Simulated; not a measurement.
# Lu2Rh4, r2SCAN: a self-consistent calculation at fixed positions

Program: an electronic-structure code (development build), plane waves with its own PAW datasets. The cell matches entry 1537903 of the Crystallography Open Database, at 1.023 times its volume per atom.

## Input

Lengths are in Å, energies in eV and positions fractional. Keys for the starting density, mixing and convergence are left out.

```yaml
crystal:
  lattice:
    - [0.0, 3.73961377, 3.73961377]
    - [3.73961377, 0.0, 3.73961377]
    - [3.73961377, 3.73961377, 0.0]
  atoms:
    - { symbol: Lu, position: [0.0, 0.0, 0.0] }
    - { symbol: Lu, position: [0.25, 0.25, 0.25] }
    - { symbol: Rh, position: [0.625, 0.625, 0.625] }
    - { symbol: Rh, position: [0.125, 0.625, 0.625] }
    - { symbol: Rh, position: [0.625, 0.625, 0.125] }
    - { symbol: Rh, position: [0.625, 0.125, 0.625] }
kpoints:
  mp_grid: { grid: [4, 4, 4], shift: [0.0, 0.0, 0.0] }
magnetization:
  spin_polarized: false
scf:
  occupations: { method: fermi_dirac }
  lower_state_search: "off"
hamiltonian:
  pseudopotentials: { kind: paw }
  xc: r2scan
basis:
  ecutwfc: 500
```

## Result

- Free energy: -55153.1622 eV per cell, -9192.1937 eV per atom (its zero depends on the PAW datasets)
- Energy extrapolated to zero smearing: -55153.0855 eV per cell
- Valence electrons: 118
- k-points at the start of the run: 8
- Spin: not polarised

Electrons near each atom are the smooth valence density's integral over a sphere (radii in Å: Lu 1.40, Rh 1.40). The spheres may overlap, only waves up to 11 Å⁻¹ are summed, and the values aren't ionic charges.

| Atom | Electrons |
|---|---|
| Lu 1 | 22.91 |
| Lu 2 | 22.91 |
| Rh 3 | 16.45 |
| Rh 4 | 16.45 |
| Rh 5 | 16.45 |
| Rh 6 | 16.45 |

Long-wave Fourier components of the smooth valence density, as the integral over the cell of the density times exp(-iG·r), in electrons:

| h k l | d, Å | Re | Im |
|---|---|---|---|
| 0 0 1 | 4.318 | 1.26 | -1.26 |
| 0 1 0 | 4.318 | 1.26 | -1.26 |
| 1 0 0 | 4.318 | 1.26 | -1.26 |
| 1 1 1 | 4.318 | 1.26 | 1.26 |
| 1 2 1 | 2.644 | 31.6 | 0.00 |
| 2 1 1 | 2.644 | 31.6 | 0.00 |
| 0 1 -1 | 2.644 | 31.6 | 0.00 |
| 1 0 -1 | 2.644 | 31.6 | 0.00 |
| 1 1 2 | 2.644 | 31.6 | 0.00 |
| 1 -1 0 | 2.644 | 31.6 | 0.00 |
| 1 2 2 | 2.255 | 25.3 | -25.3 |
| 2 1 2 | 2.255 | 25.3 | -25.3 |
| 2 2 1 | 2.255 | 25.3 | -25.3 |
| 0 1 2 | 2.255 | 25.3 | 25.3 |

This state isn't known to be the ground state.
